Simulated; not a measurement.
# Co8U4, PBE: a self-consistent calculation at fixed positions

Program: an electronic-structure code (development build), plane waves with its own PAW datasets. The cell matches entry 1525004 of the Crystallography Open Database, at 1.035 times its volume per atom.

## Input

Lengths are in Å, energies in eV and positions fractional. Keys for the starting density, mixing and convergence are left out.

```yaml
crystal:
  lattice:
    - [3.5293611, 3.5293611, 7.0587222]
    - [-3.5293611, 3.5293611, 0.0]
    - [3.5293611, 3.5293611, 0.0]
  atoms:
    - { symbol: Co, position: [0.125, 0.5, 0.625] }
    - { symbol: Co, position: [0.625, 0.0, 0.625] }
    - { symbol: Co, position: [0.375, 0.75, 0.625] }
    - { symbol: Co, position: [0.875, 0.25, 0.625] }
    - { symbol: Co, position: [0.125, 0.5, 0.125] }
    - { symbol: Co, position: [0.625, 0.0, 0.125] }
    - { symbol: Co, position: [0.375, 0.25, 0.625] }
    - { symbol: Co, position: [0.875, 0.75, 0.625] }
    - { symbol: U, position: [0.0, 0.0, 0.0] }
    - { symbol: U, position: [0.5, 0.5, 0.0] }
    - { symbol: U, position: [0.25, 0.0, 0.25] }
    - { symbol: U, position: [0.75, 0.5, 0.25] }
kpoints:
  mp_grid: { grid: [3, 4, 5], shift: [0.0, 0.5, 0.0] }
magnetization:
  spin_polarized: true
scf:
  occupations: { method: fermi_dirac }
hamiltonian:
  pseudopotentials: { kind: paw }
  xc: pbe
basis:
  ecutwfc: 420
```

## Result

- Free energy: -97374.2264 eV per cell, -8114.5189 eV per atom (its zero depends on the PAW datasets)
- Energy extrapolated to zero smearing: -97373.9050 eV per cell
- Valence electrons: 192
- k-points at the start of the run: 16
- Spin: collinear
- Total spin moment of the cell: about 3.0 μB

Electrons near each atom are the smooth valence density's integral over a sphere (radii in Å: Co 1.39, U 1.40). The spheres may overlap, only waves up to 11 Å⁻¹ are summed, and the values aren't ionic charges. The spin moments are the program's own, from other spheres that don't overlap.

| Atom | Electrons | Spin moment, μB |
|---|---|---|
| Co 1 | 17.03 | -0.27 |
| Co 2 | 17.03 | -0.27 |
| Co 3 | 17.03 | -0.27 |
| Co 4 | 17.03 | -0.27 |
| Co 5 | 17.03 | -0.27 |
| Co 6 | 17.03 | -0.27 |
| Co 7 | 17.03 | -0.27 |
| Co 8 | 17.03 | -0.27 |
| U 9 | 11.04 | 1.08 |
| U 10 | 11.04 | 1.08 |
| U 11 | 11.04 | 1.08 |
| U 12 | 11.04 | 1.08 |

Long-wave Fourier components of the smooth valence density, as the integral over the cell of the density times exp(-iG·r), in electrons:

| h k l | d, Å | Re | Im |
|---|---|---|---|
| 0 0 1 | 4.075 | -24.1 | 24.1 |
| 1 1 0 | 4.075 | -24.1 | 24.1 |
| 1 -1 0 | 4.075 | -24.1 | 24.1 |
| 2 0 1 | 4.075 | -24.1 | -24.1 |
| 3 1 1 | 2.496 | 14.8 | 0.00 |
| 3 -1 1 | 2.496 | 14.8 | 0.00 |
| 0 2 0 | 2.496 | 14.8 | 0.00 |
| 1 1 -1 | 2.496 | 14.8 | 0.00 |
| 1 -1 -1 | 2.496 | 14.8 | 0.00 |
| 2 0 2 | 2.496 | 14.8 | 0.00 |
| 0 2 1 | 2.128 | 33.2 | -33.2 |
| 0 2 -1 | 2.128 | 33.2 | 33.2 |
| 1 1 2 | 2.128 | 33.2 | 33.2 |
| 1 -1 2 | 2.128 | 33.2 | 33.2 |

This state isn't known to be the ground state. An open f shell has many self-consistent states, and a run often ends in a higher one.
